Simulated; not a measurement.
# Mn2Cl4, PBE +U: a self-consistent calculation at fixed positions

Program: an electronic-structure code (development build), plane waves with its own PAW datasets. The cell is a known structure type with other elements put in, at an estimated volume. It was generated, and needn't be a real material.

## Input

Lengths are in Å, energies in eV and positions fractional. Keys for the starting density, mixing and convergence are left out.

```yaml
crystal:
  lattice:
    - [6.05786354, 0.0, 0.0]
    - [0.0, 6.05786354, 0.0]
    - [0.0, 0.0, 3.98214676]
  atoms:
    - { symbol: Mn, position: [0.0, 0.0, 0.0], spin: 5.0 }
    - { symbol: Mn, position: [0.5, 0.5, 0.5], spin: -5.0 }
    - { symbol: Cl, position: [0.304, 0.304, 0.0] }
    - { symbol: Cl, position: [0.696, 0.696, 0.0] }
    - { symbol: Cl, position: [0.804, 0.196, 0.5] }
    - { symbol: Cl, position: [0.196, 0.804, 0.5] }
kpoints:
  mp_grid: { grid: [3, 3, 5], shift: [0.5, 0.5, 0.0] }
magnetization:
  spin_polarized: true
scf:
  occupations: { method: fermi_dirac }
hamiltonian:
  pseudopotentials: { kind: paw }
  xc: pbe
  hubbard:
    projectors: all-electron-ortho-atomic
    sites: [{ species: Mn, l: d, u_eff: 3.57 }]
basis:
  ecutwfc: 420
```

## Result

- Free energy: -12120.9234 eV per cell, -2020.1539 eV per atom (its zero depends on the PAW datasets)
- Energy extrapolated to zero smearing: -12120.9234 eV per cell
- Valence electrons: 58
- k-points at the start of the run: 12
- Spin: collinear
- Total spin moment of the cell: about 0.0 μB

Electrons near each atom are the smooth valence density's integral over a sphere (radii in Å: Mn 1.40, Cl 1.28). The spheres may overlap, only waves up to 11 Å⁻¹ are summed, and the values aren't ionic charges. The spin moments are the program's own, from other spheres that don't overlap.

| Atom | Electrons | Spin moment, μB |
|---|---|---|
| Mn 1 | 13.68 | 4.53 |
| Mn 2 | 13.68 | -4.53 |
| Cl 3 | 6.24 | -0.01 |
| Cl 4 | 6.24 | -0.01 |
| Cl 5 | 6.24 | 0.01 |
| Cl 6 | 6.24 | 0.01 |

Long-wave Fourier components of the smooth valence density, as its integral over the cell times exp(-iG·r), in electrons:

| h k l | d, Å | Re | Im |
|---|---|---|---|
| 1 1 0 | 4.284 | 26.1 | 0.00 |
| 1 -1 0 | 4.284 | 26.1 | 0.00 |
| 0 1 1 | 3.328 | 16.2 | 0.00 |
| 0 1 -1 | 3.328 | 16.2 | 0.00 |
| 1 0 1 | 3.328 | 16.2 | 0.00 |
| 1 0 -1 | 3.328 | 16.2 | 0.00 |
| 0 2 0 | 3.029 | 9.62 | 0.00 |
| 2 0 0 | 3.029 | 9.62 | 0.00 |
| 1 1 1 | 2.917 | -12.0 | 0.00 |
| 1 1 -1 | 2.917 | -12.0 | 0.00 |
| 1 -1 1 | 2.917 | 12.0 | 0.00 |
| 1 -1 -1 | 2.917 | 12.0 | 0.00 |
| 1 2 0 | 2.709 | 7.11 | 0.00 |
| 1 -2 0 | 2.709 | -7.11 | 0.00 |

This state isn't known to be the ground state.
